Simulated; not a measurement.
# Th2Cl8, r2SCAN: a self-consistent calculation at fixed positions

Program: an electronic-structure code (development build), plane waves with its own PAW datasets. The cell is a known structure type with other elements put in, at an estimated volume. It was generated, and needn't be a real material.

## Input

Lengths are in Å, energies in eV and positions fractional. Keys for the starting density, mixing and convergence are left out.

```yaml
crystal:
  lattice:
    - [-4.306405, 4.306405, 3.817752]
    - [4.306405, -4.306405, 3.817752]
    - [4.306405, 4.306405, -3.817752]
  atoms:
    - { symbol: Th, position: [0.0, 0.0, 0.0] }
    - { symbol: Th, position: [0.75, 0.25, 0.5] }
    - { symbol: Cl, position: [0.195, 0.917, 0.278] }
    - { symbol: Cl, position: [0.667, 0.889, 0.222] }
    - { symbol: Cl, position: [0.639, 0.917, 0.722] }
    - { symbol: Cl, position: [0.667, 0.445, 0.778] }
    - { symbol: Cl, position: [0.555, 0.333, 0.222] }
    - { symbol: Cl, position: [0.083, 0.805, 0.722] }
    - { symbol: Cl, position: [0.111, 0.333, 0.778] }
    - { symbol: Cl, position: [0.083, 0.361, 0.278] }
kpoints:
  mp_grid: { grid: [3, 3, 3], shift: [0.5, 0.5, 0.5] }
magnetization:
  spin_polarized: false
scf:
  occupations: { method: cold, width: 0.0119 }
  lower_state_search: "off"
hamiltonian:
  pseudopotentials: { kind: paw }
  xc: r2scan
total_charge: 1
basis:
  ecutwfc: 500
```

## Result

- Free energy: -35182.5123 eV per cell, -3518.2512 eV per atom (its zero depends on the PAW datasets)
- Energy extrapolated to zero smearing: -35182.5116 eV per cell
- Valence electrons: 79
- k-points at the start of the run: 6
- Spin: not polarised

Electrons near each atom are the smooth valence density's integral over a sphere (radii in Å: Th 1.40, Cl 1.28). The spheres may overlap, only waves up to 11 Å⁻¹ are summed, and the values aren't ionic charges.

| Atom | Electrons |
|---|---|
| Th 1 | 8.67 |
| Th 2 | 8.67 |
| Cl 3 | 6.26 |
| Cl 4 | 6.26 |
| Cl 5 | 6.26 |
| Cl 6 | 6.26 |
| Cl 7 | 6.26 |
| Cl 8 | 6.26 |
| Cl 9 | 6.26 |
| Cl 10 | 6.26 |

Long-wave Fourier components of the smooth valence density, as its integral over the cell times exp(-iG·r), in electrons:

| h k l | d, Å | Re | Im |
|---|---|---|---|
| 0 1 0 | 5.713 | 9.76 | -9.76 |
| 0 1 -1 | 5.713 | 9.76 | 9.76 |
| 1 0 0 | 5.713 | 9.76 | 9.76 |
| 1 0 -1 | 5.713 | 9.76 | -9.76 |
| 1 -1 1 | 4.306 | 13.8 | 0.00 |
| 1 -1 -1 | 4.306 | 13.8 | 0.00 |
| 2 -1 0 | 3.439 | 0.03 | -0.03 |
| 0 1 1 | 3.439 | 0.03 | 0.03 |
| 0 1 -2 | 3.439 | 0.03 | -0.03 |
| 1 0 1 | 3.439 | 0.03 | -0.03 |
| 1 0 -2 | 3.439 | 0.03 | 0.03 |
| 1 -2 0 | 3.439 | 0.03 | -0.03 |
| 1 -2 1 | 3.439 | 0.03 | 0.03 |
| 2 -1 -1 | 3.439 | 0.03 | 0.03 |

This state isn't known to be the ground state.
